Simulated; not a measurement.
# Rb2NaIF6, r2SCAN: a self-consistent calculation at fixed positions

Program: an electronic-structure code (development build), plane waves with its own PAW datasets. The cell is a known structure type with other elements put in, then strained and with its atoms displaced. It was generated, and needn't be a real material.

## Input

Lengths are in Å, energies in eV and positions fractional. Keys for the starting density, mixing and convergence are left out.

```yaml
crystal:
  lattice:
    - [0.060884, 4.53794, 4.369103]
    - [4.534508, -0.023603, 4.45359]
    - [4.591353, 4.679272, -0.080448]
  atoms:
    - { symbol: Rb, position: [0.257713, 0.224014, 0.222962] }
    - { symbol: Rb, position: [0.710081, 0.804289, 0.745793] }
    - { symbol: Na, position: [0.527619, 0.496761, 0.48953] }
    - { symbol: I, position: [0.048923, 0.010193, 0.953582] }
    - { symbol: F, position: [0.735398, 0.217515, 0.257931] }
    - { symbol: F, position: [0.227529, 0.753057, 0.256024] }
    - { symbol: F, position: [0.259781, 0.735818, 0.764183] }
    - { symbol: F, position: [0.763626, 0.23978, 0.808409] }
    - { symbol: F, position: [0.228086, 0.235917, 0.763916] }
    - { symbol: F, position: [0.771169, 0.782459, 0.198366] }
kpoints:
  mp_grid: { grid: [4, 4, 4], shift: [0.5, 0.5, 0.0] }
magnetization:
  spin_polarized: false
scf:
  occupations: { method: fermi_dirac, width: 0.0286 }
  lower_state_search: "off"
hamiltonian:
  pseudopotentials: { kind: paw }
  xc: r2scan
basis:
  ecutwfc: 500
```

## Result

- Free energy: -20432.6670 eV per cell, -2043.2667 eV per atom (its zero depends on the PAW datasets)
- Energy extrapolated to zero smearing: -20432.6593 eV per cell
- Valence electrons: 86
- k-points at the start of the run: 32
- Spin: not polarised

Electrons near each atom are the smooth valence density's integral over a sphere (radii in Å: Rb 1.40, Na 1.40, I 1.40, F 0.96). The spheres may overlap, only waves up to 11 Å⁻¹ are summed, and the values aren't ionic charges.

| Atom | Electrons |
|---|---|
| Rb 1 | 7.45 |
| Rb 2 | 7.45 |
| Na 3 | 8.28 |
| I 4 | 15.44 |
| F 5 | 6.70 |
| F 6 | 6.69 |
| F 7 | 6.74 |
| F 8 | 6.73 |
| F 9 | 6.84 |
| F 10 | 6.69 |

Long-wave Fourier components of the smooth valence density, as its integral over the cell times exp(-iG·r), in electrons:

| h k l | d, Å | Re | Im |
|---|---|---|---|
| 0 0 1 | 5.340 | 11.3 | 3.07 |
| 0 1 0 | 5.254 | 12.4 | -1.14 |
| 1 1 1 | 5.215 | 9.52 | -0.88 |
| 1 0 0 | 5.125 | 5.49 | -2.85 |
| 1 0 1 | 4.617 | 21.9 | -0.46 |
| 0 1 1 | 4.531 | 20.7 | 0.94 |
| 1 1 0 | 4.449 | 20.6 | -2.53 |
| 1 1 2 | 3.276 | 15.5 | 9.40 |
| 0 1 -1 | 3.264 | 15.5 | -3.84 |
| 1 -1 0 | 3.193 | 13.8 | -0.15 |
| 1 2 1 | 3.177 | 14.4 | -5.94 |
| 1 0 -1 | 3.172 | 12.9 | -4.54 |
| 2 1 1 | 3.147 | 14.2 | -2.04 |
| 1 0 2 | 2.818 | 2.35 | 4.98 |

This state isn't known to be the ground state.
